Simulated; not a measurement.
# SnCl3Mn, r2SCAN with spin-orbit coupling: a self-consistent calculation at fixed positions

Program: an electronic-structure code (development build), plane waves with its own PAW datasets. The cell is a known structure type with other elements put in, at an estimated volume. It was generated, and needn't be a real material.

## Input

Lengths are in Å, energies in eV and positions fractional. Keys for the starting density, mixing and convergence are left out.

```yaml
crystal:
  lattice:
    - [5.649383, 0.0, 0.0]
    - [0.0, 5.649383, 0.0]
    - [0.0, 0.0, 5.649383]
  atoms:
    - { symbol: Sn, position: [0.5, 0.5, 0.5] }
    - { symbol: Cl, position: [0.0, 0.5, 0.5] }
    - { symbol: Cl, position: [0.5, 0.0, 0.5] }
    - { symbol: Cl, position: [0.5, 0.5, 0.0] }
    - { symbol: Mn, position: [0.0, 0.0, 0.0] }
kpoints:
  mp_grid: { grid: [3, 3, 3], shift: [0.5, 0.5, 0.5] }
magnetization:
  noncollinear: true
  spin_orbit: true
scf:
  occupations: { method: gaussian, width: 0.0156 }
hamiltonian:
  pseudopotentials: { kind: paw_fr }
  xc: r2scan
basis:
  ecutwfc: 500
```

## Result

- Free energy: -13177.1553 eV per cell, -2635.4311 eV per atom (its zero depends on the PAW datasets)
- Energy extrapolated to zero smearing: -13177.1506 eV per cell
- Valence electrons: 50
- k-points at the start of the run: 4
- Spin: spinor wavefunctions, with every site's spin moment under 0.01 μB

Electrons near each atom are the smooth valence density's integral over a sphere (radii in Å: Sn 1.40, Cl 1.28, Mn 1.40). The spheres may overlap, only waves up to 11 Å⁻¹ are summed, and the values aren't ionic charges.

| Atom | Electrons |
|---|---|
| Sn 1 | 11.89 |
| Cl 2 | 6.17 |
| Cl 3 | 6.17 |
| Cl 4 | 6.17 |
| Mn 5 | 13.56 |

Long-wave Fourier components of the smooth valence density, as its integral over the cell times exp(-iG·r), in electrons:

| h k l | d, Å | Re | Im |
|---|---|---|---|
| 0 0 1 | 5.649 | -4.26 | 0.00 |
| 0 1 0 | 5.649 | -4.26 | 0.00 |
| 1 0 0 | 5.649 | -4.26 | 0.00 |
| 0 1 1 | 3.995 | 16.7 | 0.00 |
| 0 1 -1 | 3.995 | 16.7 | 0.00 |
| 1 0 1 | 3.995 | 16.7 | 0.00 |
| 1 0 -1 | 3.995 | 16.7 | 0.00 |
| 1 1 0 | 3.995 | 16.7 | 0.00 |
| 1 -1 0 | 3.995 | 16.7 | 0.00 |
| 1 1 1 | 3.262 | 14.0 | 0.00 |
| 1 1 -1 | 3.262 | 14.0 | 0.00 |
| 1 -1 1 | 3.262 | 14.0 | 0.00 |
| 1 -1 -1 | 3.262 | 14.0 | 0.00 |
| 0 0 2 | 2.825 | 27.5 | 0.00 |

A later search on this cell and these settings reached a lower state, so the state above isn't the ground state.
